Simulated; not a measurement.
# O6B2Tl6, PBE: a self-consistent calculation at fixed positions

Program: an electronic-structure code (development build), plane waves with its own PAW datasets. The cell is a slab in vacuum. It was generated, and needn't be a real material.

## Input

Lengths are in Å, energies in eV and positions fractional. Keys for the starting density, mixing and convergence are left out.

```yaml
crystal:
  lattice:
    - [9.243224, 0.0, 0.0]
    - [-4.333695, -8.504573, 0.0]
    - [0.0, 0.0, 21.87661578]
  atoms:
    - { symbol: O, position: [0.143192, 0.569334, 0.43077764] }
    - { symbol: O, position: [0.525245, 0.329623, 0.47903451] }
    - { symbol: O, position: [0.377982, 0.776403, 0.47481206] }
    - { symbol: O, position: [0.801001, 0.340138, 0.48671767] }
    - { symbol: O, position: [0.435926, 0.57269, 0.43306902] }
    - { symbol: O, position: [0.580359, 0.120993, 0.43663259] }
    - { symbol: B, position: [0.315369, 0.644787, 0.44342388] }
    - { symbol: B, position: [0.632849, 0.271342, 0.46600462] }
    - { symbol: Tl, position: [0.250622, 0.110283, 0.54775867] }
    - { symbol: Tl, position: [0.177964, 0.732392, 0.56922236] }
    - { symbol: Tl, position: [0.928906, 0.612576, 0.44392986] }
    - { symbol: Tl, position: [0.558457, 0.560622, 0.52318736] }
    - { symbol: Tl, position: [0.62277, 0.93723, 0.50272508] }
    - { symbol: Tl, position: [0.000247, 0.265461, 0.46624149] }
kpoints:
  mp_grid: { grid: [3, 2, 1], shift: [0.5, 0.5, 0.0] }
magnetization:
  spin_polarized: false
scf:
  occupations: { method: fermi_dirac }
hamiltonian:
  pseudopotentials: { kind: paw }
  xc: pbe
basis:
  ecutwfc: 420
efield:
  axis: 3
  dipole_correction: true
  amplitude: 0.227
```

## Result

- Free energy: -72379.4638 eV per cell, -5169.9617 eV per atom (its zero depends on the PAW datasets)
- Energy extrapolated to zero smearing: -72379.3978 eV per cell
- Valence electrons: 120
- k-points at the start of the run: 3
- Spin: not polarised

Electrons near each atom are the smooth valence density's integral over a sphere (radii in Å: O 0.95, B 1.15, Tl 1.40). The spheres may overlap, only waves up to 11 Å⁻¹ are summed, and the values aren't ionic charges.

| Atom | Electrons |
|---|---|
| O 1 | 5.73 |
| O 2 | 5.76 |
| O 3 | 5.87 |
| O 4 | 5.72 |
| O 5 | 5.59 |
| O 6 | 5.66 |
| B 7 | 4.71 |
| B 8 | 4.78 |
| Tl 9 | 11.09 |
| Tl 10 | 11.12 |
| Tl 11 | 11.21 |
| Tl 12 | 11.23 |
| Tl 13 | 11.25 |
| Tl 14 | 11.15 |

Long-wave Fourier components of the smooth valence density, as its integral over the cell times exp(-iG·r), in electrons:

| h k l | d, Å | Re | Im |
|---|---|---|---|
| 0 0 1 | 21.877 | -114 | -7.37 |
| 0 0 2 | 10.938 | 96.2 | 13.7 |
| 0 1 0 | 8.505 | -15.8 | 5.14 |
| 1 0 0 | 8.236 | -10.3 | -6.64 |
| 1 -1 0 | 8.005 | -20.6 | 1.46 |
| 0 1 1 | 7.927 | 11.8 | 3.92 |
| 0 1 -1 | 7.927 | 17.2 | -11.6 |
| 1 0 1 | 7.707 | 17.0 | 4.12 |
| 1 0 -1 | 7.707 | 4.48 | 5.71 |
| 1 -1 1 | 7.518 | 24.0 | 3.65 |
| 1 -1 -1 | 7.518 | 13.7 | -7.59 |
| 0 0 3 | 7.292 | -71.4 | -18.1 |
| 0 1 2 | 6.714 | -6.05 | -13.6 |
| 0 1 -2 | 6.714 | -15.9 | 14.4 |

This state isn't known to be the ground state.
